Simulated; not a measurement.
# Cl6V2, PBE with spin-orbit coupling: a self-consistent calculation at fixed positions

Program: an electronic-structure code (development build), plane waves with its own PAW datasets. The cell is a crystal's, with a point defect. It was generated, and needn't be a real material.

## Input

Lengths are in Å, energies in eV and positions fractional. Keys for the starting density, mixing and convergence are left out.

```yaml
crystal:
  lattice:
    - [2.890384, 5.134242, -0.079044]
    - [-2.793509, 5.078311, 0.080361]
    - [-2.979054, 1.674855, 5.78067]
  atoms:
    - { symbol: Cl, position: [0.331099, 0.335496, 0.999734] }
    - { symbol: V, position: [0.654418, 0.676957, 0.993578], spin: 2, spin_axis: [0.49052, 0.87132, -0.01341] }
    - { symbol: Cl, position: [0.065845, 0.177951, 0.226113] }
    - { symbol: Cl, position: [0.740684, 0.847621, 0.226856] }
    - { symbol: Cl, position: [0.40985, 0.511068, 0.231555] }
    - { symbol: Cl, position: [0.923751, 0.807392, 0.771914] }
    - { symbol: Cl, position: [0.271341, 0.140098, 0.776766] }
    - { symbol: V, position: [0.573528, 0.518941, 0.748425], spin: 2, spin_axis: [0.49052, 0.87132, -0.01341] }
kpoints:
  mp_grid: { grid: [4, 4, 3], shift: [0.5, 0.0, 0.0] }
magnetization:
  noncollinear: true
  spin_orbit: true
scf:
  occupations: { method: gaussian, width: 0.0829 }
hamiltonian:
  pseudopotentials: { kind: paw_fr }
  xc: pbe
basis:
  ecutwfc: 420
```

## Result

- Free energy: -12300.5002 eV per cell, -1537.5625 eV per atom (its zero depends on the PAW datasets)
- Energy extrapolated to zero smearing: -12300.4972 eV per cell
- Valence electrons: 68
- k-points at the start of the run: 48
- Spin: spinor wavefunctions
- Total spin moment of the cell: about (1.0, 0.6, -1.6) μB

Electrons near each atom are the smooth valence density's integral over a sphere (radii in Å: Cl 1.28, V 1.40). The spheres may overlap, only waves up to 11 Å⁻¹ are summed, and the values aren't ionic charges. The spin moments are the program's own, under a smooth weight round each atom that overlaps its neighbours', so an atom can show some of a neighbour's spin and they needn't add up to the total.

| Atom | Electrons | Spin moment (x, y, z), μB |
|---|---|---|
| Cl 1 | 6.47 | -0.03, -0.04, 0.08 |
| V 2 | 12.69 | -0.26, -0.36, 0.72 |
| Cl 3 | 6.29 | 0.01, 0.00, 0.00 |
| Cl 4 | 6.25 | -0.01, -0.03, 0.05 |
| Cl 5 | 6.25 | 0.02, 0.02, -0.04 |
| Cl 6 | 6.26 | -0.02, -0.02, 0.05 |
| Cl 7 | 6.35 | 0.01, 0.00, -0.01 |
| V 8 | 11.78 | 1.07, 0.90, -2.07 |

Long-wave Fourier components of the smooth valence density, as the integral over the cell of the density times exp(-iG·r), in electrons:

| h k l | d, Å | Re | Im |
|---|---|---|---|
| 0 0 1 | 5.694 | 20.9 | 5.66 |
| 1 1 0 | 4.890 | -3.70 | -8.08 |
| 0 1 1 | 4.791 | -8.98 | -0.42 |
| 1 0 0 | 4.740 | -13.9 | 6.29 |
| 1 0 -1 | 4.410 | -5.58 | 9.45 |
| 1 1 1 | 4.384 | -4.70 | -1.59 |
| 0 1 0 | 4.178 | -11.9 | 6.82 |
| 0 1 2 | 3.305 | -1.42 | 3.50 |
| 1 1 -1 | 3.274 | -10.2 | -7.45 |
| 1 0 1 | 3.174 | -8.16 | -1.77 |
| 2 1 0 | 2.944 | -0.48 | 4.61 |
| 1 2 1 | 2.895 | -2.03 | -4.00 |
| 1 0 -2 | 2.886 | -1.38 | 1.72 |
| 0 0 2 | 2.847 | -12.4 | 0.11 |

This state isn't known to be the ground state.
